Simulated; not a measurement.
# DyBr6LiRb2, r2SCAN: a self-consistent calculation at fixed positions

Program: an electronic-structure code (development build), plane waves with its own PAW datasets. The cell is strained, with displaced atoms. It was generated, and needn't be a real material.

## Input

Lengths are in Å, energies in eV and positions fractional. Keys for the starting density, mixing and convergence are left out.

```yaml
crystal:
  lattice:
    - [0.121465, 7.654489, 0.087141]
    - [7.496309, 0.121465, -0.149309]
    - [3.91586, 3.825544, -5.491218]
  atoms:
    - { symbol: Dy, position: [0.9972, 0.995118, 0.003823] }
    - { symbol: Br, position: [0.242162, 0.252055, 0.494206] }
    - { symbol: Br, position: [0.745116, 0.756505, 0.497497] }
    - { symbol: Li, position: [0.514227, 0.493563, 0.995621] }
    - { symbol: Br, position: [0.245368, 0.236517, 0.023208] }
    - { symbol: Br, position: [0.243106, 0.746208, 0.008571] }
    - { symbol: Br, position: [0.743962, 0.742521, 0.015828] }
    - { symbol: Br, position: [0.74093, 0.232663, 0.009916] }
    - { symbol: Rb, position: [0.753836, 0.252967, 0.489381] }
    - { symbol: Rb, position: [0.253013, 0.752208, 0.502421] }
kpoints:
  mp_grid: { grid: [3, 3, 4], shift: [0.0, 0.0, 0.5] }
magnetization:
  spin_polarized: false
scf:
  occupations: { method: fermi_dirac, width: 0.0548 }
  lower_state_search: standard
hamiltonian:
  pseudopotentials: { kind: paw }
  xc: r2scan
basis:
  ecutwfc: 500
```

## Result

- Free energy: -34151.1362 eV per cell, -3415.1136 eV per atom (its zero depends on the PAW datasets)
- Energy extrapolated to zero smearing: -34151.0669 eV per cell
- Valence electrons: 83
- k-points at the start of the run: 18
- Spin: not polarised

Electrons near each atom are the smooth valence density's integral over a sphere (radii in Å: Dy 1.40, Br 1.40, Li 1.40, Rb 1.40). The spheres may overlap, only waves up to 11 Å⁻¹ are summed, and the values aren't ionic charges.

| Atom | Electrons |
|---|---|
| Dy 1 | 17.89 |
| Br 2 | 6.15 |
| Br 3 | 6.17 |
| Li 4 | 2.56 |
| Br 5 | 6.15 |
| Br 6 | 6.19 |
| Br 7 | 6.17 |
| Br 8 | 6.20 |
| Rb 9 | 7.43 |
| Rb 10 | 7.43 |

Long-wave Fourier components of the smooth valence density, as its integral over the cell times exp(-iG·r), in electrons:

| h k l | d, Å | Re | Im |
|---|---|---|---|
| 1 0 0 | 6.335 | 15.0 | 0.50 |
| 0 1 1 | 6.293 | 14.5 | -0.05 |
| 1 0 1 | 6.195 | 14.9 | 0.05 |
| 0 1 0 | 6.062 | 15.6 | 0.46 |
| 0 0 1 | 5.456 | 16.4 | -2.95 |
| 1 1 1 | 5.441 | 16.4 | 1.85 |
| 1 -1 0 | 5.266 | 16.3 | 0.08 |
| 1 1 2 | 3.876 | 19.0 | 0.85 |
| 1 -1 -1 | 3.876 | 18.9 | -0.45 |
| 1 1 0 | 3.829 | 18.9 | 0.22 |
| 2 0 1 | 3.825 | 18.8 | 0.65 |
| 0 2 1 | 3.744 | 18.7 | -0.20 |
| 1 -1 1 | 3.707 | 18.6 | -1.91 |
| 0 1 2 | 3.325 | 12.6 | -0.38 |

This state isn't known to be the ground state.
